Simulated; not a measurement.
# Br8Be4, a composed functional: a self-consistent calculation at fixed positions

Program: an electronic-structure code (development build), plane waves with its own PAW datasets. The cell is a crystal's, with a point defect. It was generated, and needn't be a real material.

## Input

Lengths are in Å, energies in eV and positions fractional. Keys for the starting density, mixing and convergence are left out.

```yaml
crystal:
  lattice:
    - [5.425695, 0.005941, 5.549646]
    - [2.579413, -5.179218, -2.647179]
    - [2.756899, 5.362275, -2.813231]
  atoms:
    - { symbol: Br, position: [0.621098, 0.49467, 0.713053] }
    - { symbol: Br, position: [0.10823, 0.007838, 0.228902] }
    - { symbol: Br, position: [0.911609, 0.972903, 0.741633] }
    - { symbol: Br, position: [0.391701, 0.49461, 0.259927] }
    - { symbol: Be, position: [0.874063, 0.486717, 0.237464] }
    - { symbol: Br, position: [0.334229, 0.97829, 0.740419] }
    - { symbol: Br, position: [0.618763, 0.035962, 0.277625] }
    - { symbol: Br, position: [0.126368, 0.557067, 0.779546] }
    - { symbol: Be, position: [0.596286, 0.408104, 0.371451] }
    - { symbol: Be, position: [0.120493, 0.900496, 0.879064] }
    - { symbol: Be, position: [0.845156, 0.157043, 0.129086] }
    - { symbol: Br, position: [0.388104, 0.65648, 0.640627] }
kpoints:
  mp_grid: { grid: [3, 3, 3], shift: [0.0, 0.5, 0.5] }
magnetization:
  spin_polarized: false
scf:
  occupations: { method: fermi_dirac }
  lower_state_search: "off"
hamiltonian:
  pseudopotentials: { kind: paw }
  xc: { exchange: rpw86, correlation: lda }
basis:
  ecutwfc: 420
```

## Result

- Free energy: -23244.1692 eV per cell, -1937.0141 eV per atom (its zero depends on the PAW datasets)
- Energy extrapolated to zero smearing: -23244.0662 eV per cell
- Valence electrons: 64
- k-points at the start of the run: 14
- Spin: not polarised

Electrons near each atom are the smooth valence density's integral over a sphere (radii in Å: Br 1.40, Be 1.31). The spheres may overlap, only waves up to 11 Å⁻¹ are summed, and the values aren't ionic charges.

| Atom | Electrons |
|---|---|
| Br 1 | 6.33 |
| Br 2 | 6.13 |
| Br 3 | 6.22 |
| Br 4 | 6.37 |
| Be 5 | 1.35 |
| Br 6 | 6.62 |
| Br 7 | 6.14 |
| Br 8 | 6.32 |
| Be 9 | 2.43 |
| Be 10 | 2.84 |
| Be 11 | 1.71 |
| Br 12 | 7.06 |

Long-wave Fourier components of the smooth valence density, as its integral over the cell times exp(-iG·r), in electrons:

| h k l | d, Å | Re | Im |
|---|---|---|---|
| 1 0 0 | 7.759 | -5.21 | -7.34 |
| 0 0 1 | 6.320 | -3.82 | 7.44 |
| 0 1 0 | 6.044 | 1.92 | 4.99 |
| 0 1 -1 | 5.266 | 13.5 | 2.79 |
| 1 0 -1 | 4.943 | 3.18 | -3.33 |
| 1 0 1 | 4.859 | 10.6 | 2.11 |
| 1 -1 0 | 4.814 | 3.00 | 2.13 |
| 1 1 0 | 4.724 | 15.4 | 1.57 |
| 1 -1 1 | 4.362 | 1.26 | -4.56 |
| 1 1 -1 | 4.353 | -6.36 | -0.86 |
| 2 0 0 | 3.880 | 2.75 | -1.26 |
| 0 1 1 | 3.813 | -5.33 | -5.38 |
| 1 -1 -1 | 3.454 | -2.30 | 0.46 |
| 1 1 1 | 3.392 | 0.89 | 2.20 |

This state isn't known to be the ground state.
